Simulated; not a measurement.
# Mo2Cl8H2, PBE with spin-orbit coupling: a self-consistent calculation at fixed positions

Program: an electronic-structure code (development build), plane waves with its own PAW datasets. The cell is a known structure type with other elements put in, at an estimated volume. It was generated, and needn't be a real material.

## Input

Lengths are in Å, energies in eV and positions fractional. Keys for the starting density, mixing and convergence are left out.

```yaml
crystal:
  lattice:
    - [6.12733, 0.0, 0.0]
    - [-0.096921, 6.855411, 0.0]
    - [-2.156109, -1.77815, 6.590153]
  atoms:
    - { symbol: Mo, position: [0.078, 0.269, 0.214] }
    - { symbol: Mo, position: [0.922, 0.731, 0.786] }
    - { symbol: Cl, position: [0.372, 0.272, 0.515] }
    - { symbol: Cl, position: [0.628, 0.728, 0.485] }
    - { symbol: Cl, position: [0.826, 0.116, 0.331] }
    - { symbol: Cl, position: [0.174, 0.884, 0.669] }
    - { symbol: H, position: [0.006, 0.516, 0.283] }
    - { symbol: H, position: [0.994, 0.484, 0.717] }
    - { symbol: Cl, position: [0.808, 0.139, 0.887] }
    - { symbol: Cl, position: [0.192, 0.861, 0.113] }
    - { symbol: Cl, position: [0.336, 0.314, 0.065] }
    - { symbol: Cl, position: [0.664, 0.686, 0.935] }
kpoints:
  mp_grid: { grid: [3, 3, 3], shift: [0.0, 0.0, 0.0] }
magnetization:
  noncollinear: true
  spin_orbit: true
scf:
  occupations: { method: gaussian, width: 0.2466 }
hamiltonian:
  pseudopotentials: { kind: paw_fr }
  xc: pbe
basis:
  ecutwfc: 420
```

## Result

- Free energy: -18587.3223 eV per cell, -1548.9435 eV per atom (its zero depends on the PAW datasets)
- Energy extrapolated to zero smearing: -18587.1193 eV per cell
- Valence electrons: 86
- k-points at the start of the run: 14
- Spin: spinor wavefunctions, with every site's spin moment under 0.01 μB

Electrons near each atom are the smooth valence density's integral over a sphere (radii in Å: Mo 1.40, Cl 1.28, H 0.66). The spheres may overlap, only waves up to 11 Å⁻¹ are summed, and the values aren't ionic charges.

| Atom | Electrons |
|---|---|
| Mo 1 | 12.64 |
| Mo 2 | 12.64 |
| Cl 3 | 6.16 |
| Cl 4 | 6.16 |
| Cl 5 | 6.18 |
| Cl 6 | 6.18 |
| H 7 | 0.64 |
| H 8 | 0.64 |
| Cl 9 | 6.22 |
| Cl 10 | 6.22 |
| Cl 11 | 6.23 |
| Cl 12 | 6.23 |

Long-wave Fourier components of the smooth valence density, as its integral over the cell times exp(-iG·r), in electrons:

| h k l | d, Å | Re | Im |
|---|---|---|---|
| 0 1 0 | 6.619 | 5.72 | 0.00 |
| 0 0 1 | 6.590 | 7.22 | 0.00 |
| 1 0 0 | 5.816 | 17.6 | 0.00 |
| 0 1 -1 | 5.431 | 24.2 | 0.00 |
| 1 0 -1 | 5.257 | 18.3 | 0.00 |
| 1 -1 0 | 4.590 | 16.8 | 0.00 |
| 1 1 -1 | 4.385 | 13.5 | 0.00 |
| 1 1 0 | 4.177 | -6.31 | 0.00 |
| 0 1 1 | 4.160 | -23.2 | 0.00 |
| 1 -1 -1 | 3.891 | -19.1 | 0.00 |
| 1 0 1 | 3.808 | -3.68 | 0.00 |
| 1 -1 1 | 3.653 | 18.9 | 0.00 |
| 1 0 -2 | 3.354 | -1.49 | 0.00 |
| 0 2 -1 | 3.325 | -6.73 | 0.00 |

A later search on this cell and these settings reached a state 17 meV per atom lower, so the state above isn't the ground state.
